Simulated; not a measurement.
# LaAlF5, r2SCAN: a self-consistent calculation at fixed positions

Program: an electronic-structure code (development build), plane waves with its own PAW datasets. The cell is a known structure type with other elements put in, then strained and with its atoms displaced. It was generated, and needn't be a real material.

## Input

Lengths are in Å, energies in eV and positions fractional. Keys for the starting density, mixing and convergence are left out.

```yaml
crystal:
  lattice:
    - [-0.028489, 0.027512, 3.87824]
    - [4.115782, -3.380073, 1.885387]
    - [4.148393, 3.385009, -1.944881]
  atoms:
    - { symbol: La, position: [0.008672, 0.99384, 0.978071] }
    - { symbol: Al, position: [0.96366, 0.493607, 0.480637] }
    - { symbol: F, position: [0.994155, 0.702868, 0.770283] }
    - { symbol: F, position: [0.987186, 0.248307, 0.265189] }
    - { symbol: F, position: [0.527953, 0.494693, 0.491913] }
    - { symbol: F, position: [0.752523, 0.76983, 0.23828] }
    - { symbol: F, position: [0.272601, 0.244219, 0.777448] }
kpoints:
  mp_grid: { grid: [5, 4, 4], shift: [0.5, 0.5, 0.5] }
magnetization:
  spin_polarized: false
scf:
  occupations: { method: gaussian, width: 0.0254 }
  lower_state_search: "off"
hamiltonian:
  pseudopotentials: { kind: paw }
  xc: r2scan
basis:
  ecutwfc: 500
```

## Result

- Free energy: -10863.9515 eV per cell, -1551.9931 eV per atom (its zero depends on the PAW datasets)
- Energy extrapolated to zero smearing: -10863.9507 eV per cell
- Valence electrons: 49
- k-points at the start of the run: 40
- Spin: not polarised

Electrons near each atom are the smooth valence density's integral over a sphere (radii in Å: La 1.40, Al 1.40, F 0.96). The spheres may overlap, only waves up to 11 Å⁻¹ are summed, and the values aren't ionic charges.

| Atom | Electrons |
|---|---|
| La 1 | 8.37 |
| Al 2 | 3.74 |
| F 3 | 6.79 |
| F 4 | 6.78 |
| F 5 | 6.81 |
| F 6 | 6.81 |
| F 7 | 6.80 |

Long-wave Fourier components of the smooth valence density, as its integral over the cell times exp(-iG·r), in electrons:

| h k l | d, Å | Re | Im |
|---|---|---|---|
| 0 0 1 | 5.251 | 1.27 | 0.43 |
| 0 1 0 | 5.244 | -1.30 | -0.29 |
| 0 1 1 | 4.132 | 13.2 | 0.12 |
| 1 0 -1 | 3.530 | -1.74 | -2.06 |
| 1 1 0 | 3.491 | -2.81 | 0.00 |
| 0 1 -1 | 3.396 | 11.0 | 2.33 |
| 1 0 0 | 3.388 | 10.5 | 1.66 |
| 1 1 -1 | 3.347 | 8.76 | 4.32 |
| 1 -1 -1 | 2.636 | -12.0 | 0.47 |
| 0 0 2 | 2.625 | -11.5 | 4.72 |
| 0 2 0 | 2.622 | -10.9 | -1.42 |
| 1 0 -2 | 2.618 | -13.4 | -2.42 |
| 1 1 1 | 2.605 | -12.9 | 0.12 |
| 1 2 0 | 2.584 | -11.9 | -2.59 |

This state isn't known to be the ground state.
